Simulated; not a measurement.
# Zn2Cr4Gd8, revPBE: a self-consistent calculation at fixed positions

Program: an electronic-structure code (development build), plane waves with its own PAW datasets. The cell is a known structure type with other elements put in, at an estimated volume. It was generated, and needn't be a real material.

## Input

Lengths are in Å, energies in eV and positions fractional. Keys for the starting density, mixing and convergence are left out.

```yaml
crystal:
  lattice:
    - [0.0, 5.3707099, 5.3707099]
    - [5.3707099, 0.0, 5.3707099]
    - [5.3707099, 5.3707099, 0.0]
  atoms:
    - { symbol: Zn, position: [0.125, 0.125, 0.125] }
    - { symbol: Zn, position: [0.875, 0.875, 0.875] }
    - { symbol: Cr, position: [0.5, 0.5, 0.5] }
    - { symbol: Cr, position: [0.0, 0.5, 0.5] }
    - { symbol: Cr, position: [0.5, 0.5, 0.0] }
    - { symbol: Cr, position: [0.5, 0.0, 0.5] }
    - { symbol: Gd, position: [0.2621, 0.2621, 0.2621] }
    - { symbol: Gd, position: [0.2863, 0.7379, 0.7379] }
    - { symbol: Gd, position: [0.2621, 0.2621, 0.7137] }
    - { symbol: Gd, position: [0.7379, 0.2863, 0.7379] }
    - { symbol: Gd, position: [0.7137, 0.2621, 0.2621] }
    - { symbol: Gd, position: [0.7379, 0.7379, 0.7379] }
    - { symbol: Gd, position: [0.2621, 0.7137, 0.2621] }
    - { symbol: Gd, position: [0.7379, 0.7379, 0.2863] }
kpoints:
  mp_grid: { grid: [3, 3, 3], shift: [0.0, 0.0, 0.0] }
magnetization:
  spin_polarized: false
scf:
  occupations: { method: fermi_dirac, width: 0.0472 }
  lower_state_search: "off"
hamiltonian:
  pseudopotentials: { kind: paw }
  xc: revpbe
basis:
  ecutwfc: 420
```

## Result

- Free energy: -94817.4244 eV per cell, -6772.6732 eV per atom (its zero depends on the PAW datasets)
- Energy extrapolated to zero smearing: -94816.6404 eV per cell
- Valence electrons: 224
- k-points at the start of the run: 4
- Spin: not polarised

Electrons near each atom are the smooth valence density's integral over a sphere (radii in Å: Zn 1.40, Cr 1.40, Gd 1.40). The spheres may overlap, only waves up to 11 Å⁻¹ are summed, and the values aren't ionic charges.

| Atom | Electrons |
|---|---|
| Zn 1 | 11.57 |
| Zn 2 | 11.57 |
| Cr 3 | 13.87 |
| Cr 4 | 13.87 |
| Cr 5 | 13.87 |
| Cr 6 | 13.87 |
| Gd 7 | 16.23 |
| Gd 8 | 16.23 |
| Gd 9 | 16.23 |
| Gd 10 | 16.23 |
| Gd 11 | 16.23 |
| Gd 12 | 16.23 |
| Gd 13 | 16.23 |
| Gd 14 | 16.23 |

Long-wave Fourier components of the smooth valence density, as its integral over the cell times exp(-iG·r), in electrons:

| h k l | d, Å | Re | Im |
|---|---|---|---|
| 0 0 1 | 6.202 | -24.1 | 0.00 |
| 0 1 0 | 6.202 | -24.1 | 0.00 |
| 1 0 0 | 6.202 | -24.1 | 0.00 |
| 1 1 1 | 6.202 | 24.1 | 0.00 |
| 0 1 -1 | 3.798 | 21.3 | 0.00 |
| 1 0 -1 | 3.798 | 21.3 | 0.00 |
| 1 1 2 | 3.798 | -21.3 | 0.00 |
| 1 2 1 | 3.798 | -21.3 | 0.00 |
| 1 -1 0 | 3.798 | 21.3 | 0.00 |
| 2 1 1 | 3.798 | -21.3 | 0.00 |
| 0 1 2 | 3.239 | -28.7 | 0.00 |
| 0 2 1 | 3.239 | -28.7 | 0.00 |
| 1 0 2 | 3.239 | -28.7 | 0.00 |
| 1 1 -1 | 3.239 | 28.7 | 0.00 |

This state isn't known to be the ground state.
